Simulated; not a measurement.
# In4Au2Ca2, PBE: a self-consistent calculation at fixed positions

Program: an electronic-structure code (development build), plane waves with its own PAW datasets. The cell matches entry 1510060 of the Crystallography Open Database, at 1.010 times its volume per atom.

## Input

Lengths are in Å, energies in eV and positions fractional. Keys for the starting density, mixing and convergence are left out.

```yaml
crystal:
  lattice:
    - [4.578908, 0.0, 0.0]
    - [2.289454, -5.392145, 0.0]
    - [0.0, 0.0, -7.62255]
  atoms:
    - { symbol: In, position: [0.36418, 0.27164, 0.94871] }
    - { symbol: In, position: [0.63582, 0.72836, 0.44871] }
    - { symbol: In, position: [0.63582, 0.72836, 0.05129] }
    - { symbol: In, position: [0.36418, 0.27164, 0.55129] }
    - { symbol: Au, position: [0.78843, 0.42314, 0.75] }
    - { symbol: Au, position: [0.21157, 0.57686, 0.25] }
    - { symbol: Ca, position: [0.07451, 0.85098, 0.75] }
    - { symbol: Ca, position: [0.92549, 0.14902, 0.25] }
kpoints:
  mp_grid: { grid: [4, 4, 3], shift: [0.0, 0.0, 0.0] }
magnetization:
  spin_polarized: false
scf:
  occupations: { method: fermi_dirac }
  lower_state_search: "off"
hamiltonian:
  pseudopotentials: { kind: paw }
  xc: pbe
basis:
  ecutwfc: 420
```

## Result

- Free energy: -52327.9999 eV per cell, -6541.0000 eV per atom (its zero depends on the PAW datasets)
- Energy extrapolated to zero smearing: -52327.9586 eV per cell
- Valence electrons: 110
- k-points at the start of the run: 14
- Spin: not polarised

Electrons near each atom are the smooth valence density's integral over a sphere (radii in Å: In 1.40, Au 1.40, Ca 1.40). The spheres may overlap, only waves up to 11 Å⁻¹ are summed, and the values aren't ionic charges.

| Atom | Electrons |
|---|---|
| In 1 | 11.52 |
| In 2 | 11.52 |
| In 3 | 11.52 |
| In 4 | 11.52 |
| Au 5 | 17.92 |
| Au 6 | 17.92 |
| Ca 7 | 8.43 |
| Ca 8 | 8.43 |

Long-wave Fourier components of the smooth valence density, as its integral over the cell times exp(-iG·r), in electrons:

| h k l | d, Å | Re | Im |
|---|---|---|---|
| 0 1 0 | 5.392 | -25.1 | 0.00 |
| 0 1 1 | 4.402 | 14.6 | 0.00 |
| 0 1 -1 | 4.402 | -14.6 | 0.00 |
| 1 0 0 | 4.215 | -5.64 | 0.00 |
| 1 1 0 | 4.215 | -5.64 | 0.00 |
| 0 0 2 | 3.811 | -12.3 | 0.00 |
| 1 0 1 | 3.688 | -12.3 | 0.00 |
| 1 0 -1 | 3.688 | 12.3 | 0.00 |
| 1 1 1 | 3.688 | 12.3 | 0.00 |
| 1 1 -1 | 3.688 | -12.3 | 0.00 |
| 0 1 2 | 3.112 | 11.2 | 0.00 |
| 0 1 -2 | 3.112 | 11.2 | 0.00 |
| 1 2 0 | 2.828 | 11.0 | 0.00 |
| 1 -1 0 | 2.828 | 11.0 | 0.00 |

This state isn't known to be the ground state.
